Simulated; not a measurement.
# Cr2F8Sr2, PBE: a self-consistent calculation at fixed positions

Program: an electronic-structure code (development build), plane waves with its own PAW datasets. The cell is strained, with displaced atoms. It was generated, and needn't be a real material.

## Input

Lengths are in Å, energies in eV and positions fractional. Keys for the starting density, mixing and convergence are left out.

```yaml
crystal:
  lattice:
    - [-0.007165, 5.672966, 0.014013]
    - [5.677822, -0.007165, -0.008958]
    - [2.84395, 2.819414, -5.455777]
  atoms:
    - { symbol: Cr, position: [0.49972, 0.000385, 0.998882] }
    - { symbol: Cr, position: [0.991858, 0.507521, 0.993814] }
    - { symbol: F, position: [0.795734, 0.306367, 0.755011] }
    - { symbol: F, position: [0.305452, 0.440717, 0.754754] }
    - { symbol: F, position: [0.451539, 0.954823, 0.752978] }
    - { symbol: F, position: [0.945804, 0.806924, 0.749301] }
    - { symbol: F, position: [0.691667, 0.555651, 0.250192] }
    - { symbol: F, position: [0.192647, 0.699562, 0.249098] }
    - { symbol: F, position: [0.066202, 0.202723, 0.234023] }
    - { symbol: F, position: [0.557718, 0.060272, 0.244785] }
    - { symbol: Sr, position: [0.251848, 0.258471, 0.502481] }
    - { symbol: Sr, position: [0.751108, 0.763634, 0.496152] }
kpoints:
  mp_grid: { grid: [4, 4, 4], shift: [0.5, 0.0, 0.0] }
magnetization:
  spin_polarized: false
scf:
  occupations: { method: fermi_dirac }
  lower_state_search: "off"
hamiltonian:
  pseudopotentials: { kind: paw }
  xc: pbe
basis:
  ecutwfc: 420
```

## Result

- Free energy: -20320.1047 eV per cell, -1693.3421 eV per atom (its zero depends on the PAW datasets)
- Energy extrapolated to zero smearing: -20319.6351 eV per cell
- Valence electrons: 104
- k-points at the start of the run: 32
- Spin: not polarised

Electrons near each atom are the smooth valence density's integral over a sphere (radii in Å: Cr 1.40, F 0.96, Sr 1.40). The spheres may overlap, only waves up to 11 Å⁻¹ are summed, and the values aren't ionic charges.

| Atom | Electrons |
|---|---|
| Cr 1 | 13.54 |
| Cr 2 | 13.44 |
| F 3 | 6.72 |
| F 4 | 6.72 |
| F 5 | 6.74 |
| F 6 | 6.73 |
| F 7 | 6.72 |
| F 8 | 6.72 |
| F 9 | 6.71 |
| F 10 | 6.72 |
| Sr 11 | 8.05 |
| Sr 12 | 8.06 |

Long-wave Fourier components of the smooth valence density, as its integral over the cell times exp(-iG·r), in electrons:

| h k l | d, Å | Re | Im |
|---|---|---|---|
| 0 0 1 | 5.458 | 10.5 | 0.49 |
| 1 0 0 | 5.044 | -0.67 | 0.58 |
| 0 1 1 | 5.044 | 0.67 | -0.38 |
| 0 1 0 | 5.031 | 0.24 | -0.28 |
| 1 0 1 | 5.024 | -0.13 | 0.42 |
| 1 -1 0 | 4.018 | -17.9 | -1.34 |
| 1 1 1 | 4.008 | -19.0 | -1.78 |
| 1 -1 -1 | 3.245 | -30.0 | -0.54 |
| 1 1 0 | 3.232 | -30.2 | 1.66 |
| 1 1 2 | 3.229 | -29.8 | -0.74 |
| 1 -1 1 | 3.227 | -29.3 | -1.55 |
| 1 0 -1 | 3.070 | 0.63 | 0.17 |
| 0 1 2 | 3.068 | -0.91 | -0.52 |
| 0 1 -1 | 3.059 | -0.42 | -0.38 |

This state isn't known to be the ground state.
